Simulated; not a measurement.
# Pb4Rh2, HSE06: a self-consistent calculation at fixed positions

Program: an electronic-structure code (development build), plane waves with its own PAW datasets. The cell is a known structure type with other elements put in, at an estimated volume. It was generated, and needn't be a real material.

## Input

Lengths are in Å, energies in eV and positions fractional. Keys for the starting density, mixing and convergence are left out.

```yaml
crystal:
  lattice:
    - [-3.41642491, 3.41642491, 2.90962287]
    - [3.41642491, -3.41642491, 2.90962287]
    - [3.41642491, 3.41642491, -2.90962287]
  atoms:
    - { symbol: Pb, position: [0.658, 0.158, 0.816], spin: 0.0 }
    - { symbol: Pb, position: [0.158, 0.342, 0.5], spin: 0.0 }
    - { symbol: Pb, position: [0.342, 0.842, 0.184], spin: 0.0 }
    - { symbol: Pb, position: [0.842, 0.658, 0.5], spin: 0.0 }
    - { symbol: Rh, position: [0.25, 0.25, 0.0], spin: 1.0 }
    - { symbol: Rh, position: [0.75, 0.75, 0.0], spin: 1.0 }
kpoints:
  mp_grid: { grid: [4, 4, 4], shift: [0, 0, 0] }
magnetization:
  spin_polarized: true
scf:
  occupations: { method: fermi_dirac, width: 0.0207 }
hamiltonian:
  pseudopotentials: { kind: paw }
  xc: hse06
basis:
  ecutwfc: 420
```

## Result

- Free energy: -60450.5396 eV per cell, -10075.0899 eV per atom (its zero depends on the PAW datasets)
- Energy extrapolated to zero smearing: -60450.5395 eV per cell
- Valence electrons: 90
- k-points at the start of the run: 13
- Spin: collinear, with every site's spin moment under 0.01 μB

Electrons near each atom are the smooth valence density's integral over a sphere (radii in Å: Pb 1.40, Rh 1.40). The spheres may overlap, only waves up to 11 Å⁻¹ are summed, and the values aren't ionic charges.

| Atom | Electrons |
|---|---|
| Pb 1 | 12.02 |
| Pb 2 | 12.02 |
| Pb 3 | 12.02 |
| Pb 4 | 12.02 |
| Rh 5 | 16.20 |
| Rh 6 | 16.20 |

Long-wave Fourier components of the smooth valence density, as its integral over the cell times exp(-iG·r), in electrons:

| h k l | d, Å | Re | Im |
|---|---|---|---|
| 0 0 1 | 4.832 | 15.6 | 0.00 |
| 1 -1 0 | 4.832 | 15.6 | 0.00 |
| 1 -1 1 | 3.416 | 10.2 | 0.00 |
| 1 -1 -1 | 3.416 | 10.2 | 0.00 |
| 1 1 -1 | 2.910 | 8.04 | 0.00 |
| 0 1 1 | 2.705 | 20.4 | 0.00 |
| 0 1 -2 | 2.705 | -20.4 | 0.00 |
| 1 0 1 | 2.705 | -20.4 | 0.00 |
| 1 0 -2 | 2.705 | 20.4 | 0.00 |
| 1 -2 0 | 2.705 | -20.4 | 0.00 |
| 1 -2 1 | 2.705 | 20.4 | 0.00 |
| 2 -1 0 | 2.705 | 20.4 | 0.00 |
| 2 -1 -1 | 2.705 | -20.4 | 0.00 |
| 0 2 -1 | 2.493 | -25.2 | 0.00 |

This state isn't known to be the ground state.
